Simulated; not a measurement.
# BPr2Ge2, r2SCAN: a self-consistent calculation at fixed positions

Program: an electronic-structure code (development build), plane waves with its own PAW datasets. The cell is a known structure type with other elements put in, then strained and with its atoms displaced. It was generated, and needn't be a real material.

## Input

Lengths are in Å, energies in eV and positions fractional. Keys for the starting density, mixing and convergence are left out.

```yaml
crystal:
  lattice:
    - [-0.0179, 3.958994, 0.008178]
    - [3.953805, -0.0179, -0.005887]
    - [1.977399, 1.957424, -6.249354]
  atoms:
    - { symbol: B, position: [0.000819, 0.991416, 0.009308] }
    - { symbol: Pr, position: [0.352236, 0.355633, 0.303942] }
    - { symbol: Pr, position: [0.663128, 0.675745, 0.671932] }
    - { symbol: Ge, position: [0.129966, 0.154003, 0.721261] }
    - { symbol: Ge, position: [0.847698, 0.855588, 0.276052] }
kpoints:
  mp_grid: { grid: [5, 5, 3], shift: [0.0, 0.0, 0.0] }
magnetization:
  spin_polarized: false
scf:
  occupations: { method: tetrahedron }
hamiltonian:
  pseudopotentials: { kind: paw }
  xc: r2scan
basis:
  ecutwfc: 500
```

## Result

- Free energy: -22655.3567 eV per cell, -4531.0713 eV per atom (its zero depends on the PAW datasets)
- Valence electrons: 57
- k-points at the start of the run: 38
- Spin: not polarised

Electrons near each atom are the smooth valence density's integral over a sphere (radii in Å: B 1.15, Pr 1.40, Ge 1.40). The spheres may overlap, only waves up to 11 Å⁻¹ are summed, and the values aren't ionic charges.

| Atom | Electrons |
|---|---|
| B 1 | 3.34 |
| Pr 2 | 10.59 |
| Pr 3 | 10.63 |
| Ge 4 | 13.76 |
| Ge 5 | 14.05 |

Long-wave Fourier components of the smooth valence density, as its integral over the cell times exp(-iG·r), in electrons:

| h k l | d, Å | Re | Im |
|---|---|---|---|
| 0 0 1 | 6.250 | -10.4 | -0.83 |
| 1 0 0 | 3.779 | 7.59 | 1.38 |
| 0 1 1 | 3.773 | 9.01 | -0.16 |
| 1 0 1 | 3.770 | 8.50 | 0.77 |
| 0 1 0 | 3.766 | 7.12 | 0.50 |
| 0 0 2 | 3.125 | -24.9 | -1.70 |
| 1 0 -1 | 2.876 | -5.03 | -2.23 |
| 0 1 2 | 2.872 | -4.20 | 0.67 |
| 1 0 2 | 2.864 | -4.69 | -0.53 |
| 0 1 -1 | 2.864 | -5.57 | -0.99 |
| 1 -1 0 | 2.810 | 29.8 | 2.31 |
| 1 1 1 | 2.785 | 29.5 | 0.20 |
| 1 -1 -1 | 2.568 | -4.35 | -0.08 |
| 1 -1 1 | 2.558 | -6.50 | -1.04 |

This state isn't known to be the ground state.
